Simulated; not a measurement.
# Rh2Al4Pd8, LDA: a self-consistent calculation at fixed positions

Program: an electronic-structure code (development build), plane waves with its own PAW datasets. The cell is a known structure type with other elements put in, at an estimated volume. It was generated, and needn't be a real material.

## Input

Lengths are in Å, energies in eV and positions fractional. Keys for the starting density, mixing and convergence are left out.

```yaml
crystal:
  lattice:
    - [0.0, 4.44670671, 4.44670671]
    - [4.44670671, 0.0, 4.44670671]
    - [4.44670671, 4.44670671, 0.0]
  atoms:
    - { symbol: Rh, position: [0.125, 0.125, 0.125] }
    - { symbol: Rh, position: [0.875, 0.875, 0.875] }
    - { symbol: Al, position: [0.5, 0.5, 0.5] }
    - { symbol: Al, position: [0.0, 0.5, 0.5] }
    - { symbol: Al, position: [0.5, 0.5, 0.0] }
    - { symbol: Al, position: [0.5, 0.0, 0.5] }
    - { symbol: Pd, position: [0.2644, 0.2644, 0.2644] }
    - { symbol: Pd, position: [0.2932, 0.7356, 0.7356] }
    - { symbol: Pd, position: [0.2644, 0.2644, 0.7068] }
    - { symbol: Pd, position: [0.7356, 0.2932, 0.7356] }
    - { symbol: Pd, position: [0.7068, 0.2644, 0.2644] }
    - { symbol: Pd, position: [0.7356, 0.7356, 0.7356] }
    - { symbol: Pd, position: [0.2644, 0.7068, 0.2644] }
    - { symbol: Pd, position: [0.7356, 0.7356, 0.2932] }
kpoints:
  mp_grid: { grid: [4, 4, 4], shift: [0.0, 0.0, 0.0] }
magnetization:
  spin_polarized: false
scf:
  occupations: { method: fermi_dirac }
  lower_state_search: "off"
hamiltonian:
  pseudopotentials: { kind: paw }
  xc: lda
basis:
  ecutwfc: 420
```

## Result

- Free energy: -69345.1369 eV per cell, -4953.2241 eV per atom (its zero depends on the PAW datasets)
- Energy extrapolated to zero smearing: -69345.0493 eV per cell
- Valence electrons: 190
- k-points at the start of the run: 8
- Spin: not polarised

Electrons near each atom are the smooth valence density's integral over a sphere (radii in Å: Rh 1.40, Al 1.40, Pd 1.40). The spheres may overlap, only waves up to 11 Å⁻¹ are summed, and the values aren't ionic charges.

| Atom | Electrons |
|---|---|
| Rh 1 | 17.57 |
| Rh 2 | 17.57 |
| Al 3 | 5.23 |
| Al 4 | 5.23 |
| Al 5 | 5.23 |
| Al 6 | 5.23 |
| Pd 7 | 18.36 |
| Pd 8 | 18.36 |
| Pd 9 | 18.36 |
| Pd 10 | 18.36 |
| Pd 11 | 18.36 |
| Pd 12 | 18.36 |
| Pd 13 | 18.36 |
| Pd 14 | 18.36 |

Long-wave Fourier components of the smooth valence density, as its integral over the cell times exp(-iG·r), in electrons:

| h k l | d, Å | Re | Im |
|---|---|---|---|
| 0 0 1 | 5.135 | 0.11 | 0.00 |
| 0 1 0 | 5.135 | 0.11 | 0.00 |
| 1 0 0 | 5.135 | 0.11 | 0.00 |
| 1 1 1 | 5.135 | -0.11 | 0.00 |
| 1 2 1 | 3.144 | -25.4 | 0.00 |
| 2 1 1 | 3.144 | -25.4 | 0.00 |
| 0 1 -1 | 3.144 | 25.4 | 0.00 |
| 1 0 -1 | 3.144 | 25.4 | 0.00 |
| 1 1 2 | 3.144 | -25.4 | 0.00 |
| 1 -1 0 | 3.144 | 25.4 | 0.00 |
| 0 1 2 | 2.682 | -10.4 | 0.00 |
| 0 2 1 | 2.682 | -10.4 | 0.00 |
| 1 0 2 | 2.682 | -10.4 | 0.00 |
| 1 1 -1 | 2.682 | 10.4 | 0.00 |

This state isn't known to be the ground state.
